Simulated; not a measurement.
# Ru4As8, a composed functional: a self-consistent calculation at fixed positions

Program: an electronic-structure code (development build), plane waves with its own PAW datasets. The cell is a known structure type with other elements put in, at an estimated volume. It was generated, and needn't be a real material.

## Input

Lengths are in Å, energies in eV and positions fractional. Keys for the starting density, mixing and convergence are left out.

```yaml
crystal:
  lattice:
    - [6.12102869, 0.0, 0.0]
    - [0.0, 6.13801216, 0.0]
    - [-2.45236397, 0.0, 5.72263511]
  atoms:
    - { symbol: Ru, position: [0.282, 0.0, 0.293] }
    - { symbol: Ru, position: [0.718, 0.5, 0.207] }
    - { symbol: Ru, position: [0.718, 0.0, 0.707] }
    - { symbol: Ru, position: [0.282, 0.5, 0.793] }
    - { symbol: As, position: [0.338, 0.366, 0.182] }
    - { symbol: As, position: [0.662, 0.866, 0.318] }
    - { symbol: As, position: [0.662, 0.634, 0.818] }
    - { symbol: As, position: [0.338, 0.134, 0.682] }
    - { symbol: As, position: [0.151, 0.625, 0.37] }
    - { symbol: As, position: [0.849, 0.125, 0.13] }
    - { symbol: As, position: [0.849, 0.375, 0.63] }
    - { symbol: As, position: [0.151, 0.875, 0.87] }
kpoints:
  mp_grid: { grid: [3, 3, 3], shift: [0.0, 0.0, 0.5] }
magnetization:
  spin_polarized: false
scf:
  occupations: { method: fermi_dirac }
  lower_state_search: "off"
hamiltonian:
  pseudopotentials: { kind: paw }
  xc: { exchange: b88, correlation: lda }
basis:
  ecutwfc: 420
```

## Result

- Free energy: -63007.6885 eV per cell, -5250.6407 eV per atom (its zero depends on the PAW datasets)
- Energy extrapolated to zero smearing: -63007.5262 eV per cell
- Valence electrons: 184
- k-points at the start of the run: 10
- Spin: not polarised

Electrons near each atom are the smooth valence density's integral over a sphere (radii in Å: Ru 1.40, As 1.40). The spheres may overlap, only waves up to 11 Å⁻¹ are summed, and the values aren't ionic charges.

| Atom | Electrons |
|---|---|
| Ru 1 | 15.43 |
| Ru 2 | 15.43 |
| Ru 3 | 15.43 |
| Ru 4 | 15.43 |
| As 5 | 14.35 |
| As 6 | 14.35 |
| As 7 | 14.35 |
| As 8 | 14.35 |
| As 9 | 14.16 |
| As 10 | 14.16 |
| As 11 | 14.16 |
| As 12 | 14.16 |

Long-wave Fourier components of the smooth valence density, as the integral over the cell of the density times exp(-iG·r), in electrons:

| h k l | d, Å | Re | Im |
|---|---|---|---|
| 1 0 0 | 5.626 | -7.95 | 0.00 |
| 0 1 1 | 4.186 | -3.13 | 0.00 |
| 0 1 -1 | 4.186 | -3.13 | 0.00 |
| 1 1 0 | 4.147 | -2.87 | 0.00 |
| 1 -1 0 | 4.147 | 2.87 | 0.00 |
| 1 1 -1 | 3.947 | 23.6 | 0.00 |
| 1 -1 -1 | 3.947 | 23.6 | 0.00 |
| 1 0 -2 | 3.089 | -7.53 | 0.00 |
| 0 2 0 | 3.069 | 35.0 | 0.00 |
| 1 1 1 | 2.973 | 20.0 | 0.00 |
| 1 -1 1 | 2.973 | 20.0 | 0.00 |
| 0 0 2 | 2.861 | -60.0 | 0.00 |
| 2 0 0 | 2.813 | -63.4 | 0.00 |
| 1 1 -2 | 2.759 | 18.9 | 0.00 |

This state isn't known to be the ground state.
